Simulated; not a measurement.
# B4Ir4Eu2, a composed functional: a self-consistent calculation at fixed positions

Program: an electronic-structure code (development build), plane waves with its own PAW datasets. The cell is strained, with displaced atoms. It was generated, and needn't be a real material.

## Input

Lengths are in Å, energies in eV and positions fractional. Keys for the starting density, mixing and convergence are left out.

```yaml
crystal:
  lattice:
    - [-0.072786, 4.704925, 3.09046]
    - [-0.021433, -4.533568, 2.824249]
    - [5.257757, -0.115008, -3.040952]
  atoms:
    - { symbol: B, position: [0.678395, 0.783179, 0.242864] }
    - { symbol: B, position: [0.059738, 0.459407, 0.258225] }
    - { symbol: B, position: [0.287754, 0.187471, 0.742925] }
    - { symbol: B, position: [0.939747, 0.548942, 0.747269] }
    - { symbol: Ir, position: [0.734476, 0.486885, 0.989244] }
    - { symbol: Ir, position: [0.001482, 0.770899, 0.518377] }
    - { symbol: Ir, position: [0.252043, 0.514558, 0.009119] }
    - { symbol: Ir, position: [0.006911, 0.253489, 0.497342] }
    - { symbol: Eu, position: [0.370425, 0.116156, 0.243694] }
    - { symbol: Eu, position: [0.632462, 0.86327, 0.765209] }
kpoints:
  mp_grid: { grid: [4, 4, 4], shift: [0.0, 0.0, 0.5] }
magnetization:
  spin_polarized: false
scf:
  occupations: { method: cold, width: 0.0275 }
hamiltonian:
  pseudopotentials: { kind: paw }
  xc: { exchange: r2scan, correlation: pbesol }
basis:
  ecutwfc: 500
```

## Result

- Free energy: -66051.6152 eV per cell, -6605.1615 eV per atom (its zero depends on the PAW datasets)
- Energy extrapolated to zero smearing: -66051.6152 eV per cell
- Valence electrons: 114
- k-points at the start of the run: 32
- Spin: not polarised

Electrons near each atom are the smooth valence density's integral over a sphere (radii in Å: B 1.15, Ir 1.40, Eu 1.40). The spheres may overlap, only waves up to 11 Å⁻¹ are summed, and the values aren't ionic charges.

| Atom | Electrons |
|---|---|
| B 1 | 3.42 |
| B 2 | 3.22 |
| B 3 | 3.64 |
| B 4 | 3.30 |
| Ir 5 | 16.55 |
| Ir 6 | 16.74 |
| Ir 7 | 16.64 |
| Ir 8 | 16.65 |
| Eu 9 | 14.76 |
| Eu 10 | 14.78 |

Long-wave Fourier components of the smooth valence density, as its integral over the cell times exp(-iG·r), in electrons:

| h k l | d, Å | Re | Im |
|---|---|---|---|
| 0 0 1 | 5.208 | 1.71 | 1.50 |
| 1 0 -1 | 4.647 | -11.6 | -0.50 |
| 1 -1 0 | 4.613 | 2.32 | -0.08 |
| 1 0 0 | 4.529 | 10.3 | -0.76 |
| 0 1 -1 | 4.431 | -9.69 | 1.84 |
| 0 1 0 | 4.362 | -9.90 | 1.38 |
| 1 -1 -1 | 3.470 | 12.1 | -1.45 |
| 1 -1 1 | 3.437 | -16.3 | 2.38 |
| 1 1 -1 | 2.953 | 1.36 | 0.00 |
| 1 0 -2 | 2.916 | 33.4 | 2.04 |
| 0 1 -2 | 2.851 | -29.7 | -1.05 |
| 1 0 1 | 2.829 | -33.8 | 2.26 |
| 0 1 1 | 2.796 | -30.8 | 0.24 |
| 2 -1 -1 | 2.715 | -0.19 | 1.81 |

This state isn't known to be the ground state.
